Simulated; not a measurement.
# Pd2La2Se2O2, PBE: a self-consistent calculation at fixed positions

Program: an electronic-structure code (development build), plane waves with its own PAW datasets. The cell is a known structure type with other elements put in, at an estimated volume. It was generated, and needn't be a real material.

## Input

Lengths are in Å, energies in eV and positions fractional. Keys for the starting density, mixing and convergence are left out.

```yaml
crystal:
  lattice:
    - [4.082066, 0.0, 0.0]
    - [0.0, 4.082066, 0.0]
    - [0.0, 0.0, 8.829829]
  atoms:
    - { symbol: Pd, position: [0.25, 0.75, 0.5] }
    - { symbol: Pd, position: [0.75, 0.25, 0.5] }
    - { symbol: La, position: [0.25, 0.25, 0.1398] }
    - { symbol: La, position: [0.75, 0.75, 0.8602] }
    - { symbol: Se, position: [0.25, 0.25, 0.6698] }
    - { symbol: Se, position: [0.75, 0.75, 0.3302] }
    - { symbol: O, position: [0.25, 0.75, 0.0] }
    - { symbol: O, position: [0.75, 0.25, 0.0] }
kpoints:
  mp_grid: { grid: [5, 5, 2], shift: [0.0, 0.0, 0.5] }
magnetization:
  spin_polarized: false
scf:
  occupations: { method: fermi_dirac, width: 0.0895 }
  lower_state_search: "off"
hamiltonian:
  pseudopotentials: { kind: paw }
  xc: pbe
basis:
  ecutwfc: 420
```

## Result

- Free energy: -38529.3860 eV per cell, -4816.1733 eV per atom (its zero depends on the PAW datasets)
- Energy extrapolated to zero smearing: -38529.2912 eV per cell
- Valence electrons: 102
- k-points at the start of the run: 6
- Spin: not polarised

Electrons near each atom are the smooth valence density's integral over a sphere (radii in Å: Pd 1.40, La 1.40, Se 1.40, O 0.95). The spheres may overlap, only waves up to 11 Å⁻¹ are summed, and the values aren't ionic charges.

| Atom | Electrons |
|---|---|
| Pd 1 | 17.43 |
| Pd 2 | 17.43 |
| La 3 | 8.26 |
| La 4 | 8.26 |
| Se 5 | 15.21 |
| Se 6 | 15.21 |
| O 7 | 5.70 |
| O 8 | 5.70 |

Long-wave Fourier components of the smooth valence density, as its integral over the cell times exp(-iG·r), in electrons:

| h k l | d, Å | Re | Im |
|---|---|---|---|
| 0 0 1 | 8.830 | -24.8 | 0.00 |
| 0 0 2 | 4.415 | 23.4 | 0.00 |
| 0 1 1 | 3.705 | 13.0 | 0.00 |
| 0 1 -1 | 3.705 | -13.0 | 0.00 |
| 1 0 1 | 3.705 | 13.0 | 0.00 |
| 1 0 -1 | 3.705 | -13.0 | 0.00 |
| 0 1 2 | 2.997 | -26.2 | 0.00 |
| 0 1 -2 | 2.997 | 26.2 | 0.00 |
| 1 0 2 | 2.997 | -26.2 | 0.00 |
| 1 0 -2 | 2.997 | 26.2 | 0.00 |
| 0 0 3 | 2.943 | 0.62 | 0.00 |
| 1 1 0 | 2.886 | 2.73 | 0.00 |
| 1 -1 0 | 2.886 | -2.73 | 0.00 |
| 1 1 1 | 2.744 | -7.60 | 0.00 |

This state isn't known to be the ground state.
